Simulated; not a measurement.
# PdTm2, r2SCAN: a self-consistent calculation at fixed positions

Program: an electronic-structure code (development build), plane waves with its own PAW datasets. The cell is a known structure type with other elements put in, at an estimated volume. It was generated, and needn't be a real material.

## Input

Lengths are in Å, energies in eV and positions fractional. Keys for the starting density, mixing and convergence are left out.

```yaml
crystal:
  lattice:
    - [4.980323, 0.0, 0.0]
    - [-2.490161, 4.313087, 0.0]
    - [0.0, 0.0, 3.213264]
  atoms:
    - { symbol: Pd, position: [0.0, 0.0, 0.0] }
    - { symbol: Tm, position: [0.3333, 0.6667, 0.5] }
    - { symbol: Tm, position: [0.6666, 0.3333, 0.5] }
kpoints:
  mp_grid: { grid: [4, 4, 6], shift: [0.0, 0.0, 0.0] }
magnetization:
  spin_polarized: false
scf:
  occupations: { method: fermi_dirac }
hamiltonian:
  pseudopotentials: { kind: paw }
  xc: r2scan
basis:
  ecutwfc: 500
```

## Result

- Free energy: -32830.2407 eV per cell, -10943.4136 eV per atom (its zero depends on the PAW datasets)
- Energy extrapolated to zero smearing: -32829.9509 eV per cell
- Valence electrons: 64
- k-points at the start of the run: 52 (the crystal's symmetry wasn't imposed)
- Spin: not polarised

Electrons near each atom are the smooth valence density's integral over a sphere (radii in Å: Pd 1.40, Tm 1.40). The spheres may overlap, only waves up to 11 Å⁻¹ are summed, and the values aren't ionic charges.

| Atom | Electrons |
|---|---|
| Pd 1 | 17.17 |
| Tm 2 | 21.04 |
| Tm 3 | 21.04 |

Long-wave Fourier components of the smooth valence density, as its integral over the cell times exp(-iG·r), in electrons:

| h k l | d, Å | Re | Im |
|---|---|---|---|
| 0 1 0 | 4.313 | -4.10 | 0.00 |
| 1 0 0 | 4.313 | -4.11 | -0.01 |
| 1 -1 0 | 4.313 | -4.11 | -0.01 |
| 0 0 1 | 3.213 | -20.4 | 0.00 |
| 0 1 1 | 2.577 | 24.5 | 0.00 |
| 0 1 -1 | 2.577 | 24.5 | 0.00 |
| 1 0 1 | 2.577 | 24.5 | 0.00 |
| 1 0 -1 | 2.577 | 24.5 | 0.00 |
| 1 -1 1 | 2.577 | 24.5 | 0.01 |
| 1 -1 -1 | 2.577 | 24.5 | 0.00 |
| 1 1 0 | 2.490 | 37.7 | 0.01 |
| 1 -2 0 | 2.490 | 37.7 | 0.01 |
| 2 -1 0 | 2.490 | 37.7 | 0.02 |
| 0 2 0 | 2.156 | -4.33 | 0.00 |

This state isn't known to be the ground state.
